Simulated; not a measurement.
# Br4Rb2I2Rh, r2SCAN: a self-consistent calculation at fixed positions

Program: an electronic-structure code (development build), plane waves with its own PAW datasets. The cell is a known structure type with other elements put in, then strained and with its atoms displaced. It was generated, and needn't be a real material.

## Input

Lengths are in Å, energies in eV and positions fractional. Keys for the starting density, mixing and convergence are left out.

```yaml
crystal:
  lattice:
    - [-4.61801, 4.399859, 4.731881]
    - [4.480131, -4.248665, 4.462447]
    - [4.291789, 3.922445, -4.590959]
  atoms:
    - { symbol: Br, position: [0.203122, 0.209102, 0.413853] }
    - { symbol: Br, position: [0.18994, 0.780132, 0.978412] }
    - { symbol: Br, position: [0.797506, 0.78514, 0.589048] }
    - { symbol: Br, position: [0.800508, 0.201348, 0.007764] }
    - { symbol: Rb, position: [0.250251, 0.738755, 0.501385] }
    - { symbol: Rb, position: [0.756534, 0.242481, 0.498236] }
    - { symbol: I, position: [0.350455, 0.350191, 0.023627] }
    - { symbol: I, position: [0.634031, 0.661703, 0.987242] }
    - { symbol: Rh, position: [0.982294, 0.996082, 0.984868] }
kpoints:
  mp_grid: { grid: [3, 3, 3], shift: [0.5, 0.5, 0.0] }
magnetization:
  spin_polarized: false
scf:
  occupations: { method: fermi_dirac }
  lower_state_search: "off"
hamiltonian:
  pseudopotentials: { kind: paw }
  xc: r2scan
basis:
  ecutwfc: 500
```

## Result

- Free energy: -39207.2843 eV per cell, -4356.3649 eV per atom (its zero depends on the PAW datasets)
- Energy extrapolated to zero smearing: -39207.1941 eV per cell
- Valence electrons: 97
- k-points at the start of the run: 14
- Spin: not polarised

Electrons near each atom are the smooth valence density's integral over a sphere (radii in Å: Br 1.40, Rb 1.40, I 1.40, Rh 1.40). The spheres may overlap, only waves up to 11 Å⁻¹ are summed, and the values aren't ionic charges.

| Atom | Electrons |
|---|---|
| Br 1 | 6.09 |
| Br 2 | 6.06 |
| Br 3 | 6.18 |
| Br 4 | 6.12 |
| Rb 5 | 7.43 |
| Rb 6 | 7.42 |
| I 7 | 14.98 |
| I 8 | 14.99 |
| Rh 9 | 16.13 |

Long-wave Fourier components of the smooth valence density, as its integral over the cell times exp(-iG·r), in electrons:

| h k l | d, Å | Re | Im |
|---|---|---|---|
| 1 0 -1 | 6.426 | 4.66 | -1.08 |
| 1 -1 0 | 6.263 | 32.0 | 5.02 |
| 1 0 0 | 6.259 | 3.94 | 0.80 |
| 0 1 0 | 6.250 | 3.92 | 1.20 |
| 0 1 -1 | 6.065 | 8.98 | -0.77 |
| 0 0 1 | 5.807 | 31.2 | 0.97 |
| 1 1 -1 | 4.594 | 10.0 | 0.30 |
| 1 -1 -1 | 4.375 | 34.3 | 2.70 |
| 1 -1 1 | 4.151 | 34.5 | 2.80 |
| 2 0 -1 | 3.784 | 16.7 | 0.05 |
| 2 -1 -1 | 3.721 | -5.94 | -0.92 |
| 0 2 -1 | 3.629 | 12.2 | 0.95 |
| 2 -1 0 | 3.617 | -7.96 | 0.20 |
| 1 -2 0 | 3.612 | -3.30 | -0.16 |

This state isn't known to be the ground state.
